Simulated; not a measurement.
# K2F6RuNa, r2SCAN: a self-consistent calculation at fixed positions

Program: an electronic-structure code (development build), plane waves with its own PAW datasets. The cell is a known structure type with other elements put in, at an estimated volume. It was generated, and needn't be a real material.

## Input

Lengths are in Å, energies in eV and positions fractional. Keys for the starting density, mixing and convergence are left out.

```yaml
crystal:
  lattice:
    - [0.0, 4.234387, 4.234387]
    - [4.234387, 0.0, 4.234387]
    - [4.234387, 4.234387, 0.0]
  atoms:
    - { symbol: K, position: [0.25, 0.25, 0.25] }
    - { symbol: K, position: [0.75, 0.75, 0.75] }
    - { symbol: F, position: [0.762, 0.238, 0.238] }
    - { symbol: F, position: [0.238, 0.762, 0.238] }
    - { symbol: F, position: [0.238, 0.762, 0.762] }
    - { symbol: F, position: [0.762, 0.238, 0.762] }
    - { symbol: F, position: [0.238, 0.238, 0.762] }
    - { symbol: F, position: [0.762, 0.762, 0.238] }
    - { symbol: Ru, position: [0.0, 0.0, 0.0] }
    - { symbol: Na, position: [0.5, 0.5, 0.5] }
kpoints:
  mp_grid: { grid: [4, 4, 4], shift: [0.0, 0.0, 0.0] }
magnetization:
  spin_polarized: false
scf:
  occupations: { method: fermi_dirac, width: 0.1145 }
  lower_state_search: "off"
hamiltonian:
  pseudopotentials: { kind: paw }
  xc: r2scan
basis:
  ecutwfc: 500
```

## Result

- Free energy: -15331.6132 eV per cell, -1533.1613 eV per atom (its zero depends on the PAW datasets)
- Energy extrapolated to zero smearing: -15331.4618 eV per cell
- Valence electrons: 85
- k-points at the start of the run: 8
- Spin: not polarised

Electrons near each atom are the smooth valence density's integral over a sphere (radii in Å: K 1.40, F 0.96, Ru 1.40, Na 1.40). The spheres may overlap, only waves up to 11 Å⁻¹ are summed, and the values aren't ionic charges.

| Atom | Electrons |
|---|---|
| K 1 | 7.79 |
| K 2 | 7.79 |
| F 3 | 6.73 |
| F 4 | 6.73 |
| F 5 | 6.73 |
| F 6 | 6.73 |
| F 7 | 6.73 |
| F 8 | 6.73 |
| Ru 9 | 15.29 |
| Na 10 | 8.53 |

Long-wave Fourier components of the smooth valence density, as its integral over the cell times exp(-iG·r), in electrons:

| h k l | d, Å | Re | Im |
|---|---|---|---|
| 0 0 1 | 4.889 | 7.91 | 0.00 |
| 0 1 0 | 4.889 | 7.91 | 0.00 |
| 1 0 0 | 4.889 | 7.91 | 0.00 |
| 1 1 1 | 4.889 | 7.91 | 0.00 |
| 0 1 1 | 4.234 | 19.3 | 0.00 |
| 1 0 1 | 4.234 | 19.3 | 0.00 |
| 1 1 0 | 4.234 | 19.3 | 0.00 |
| 0 1 -1 | 2.994 | 15.4 | 0.00 |
| 1 0 -1 | 2.994 | 15.4 | 0.00 |
| 1 1 2 | 2.994 | 15.4 | 0.00 |
| 1 2 1 | 2.994 | 15.4 | 0.00 |
| 1 -1 0 | 2.994 | 15.4 | 0.00 |
| 2 1 1 | 2.994 | 15.4 | 0.00 |
| 0 1 2 | 2.553 | 1.18 | 0.00 |

This state isn't known to be the ground state.
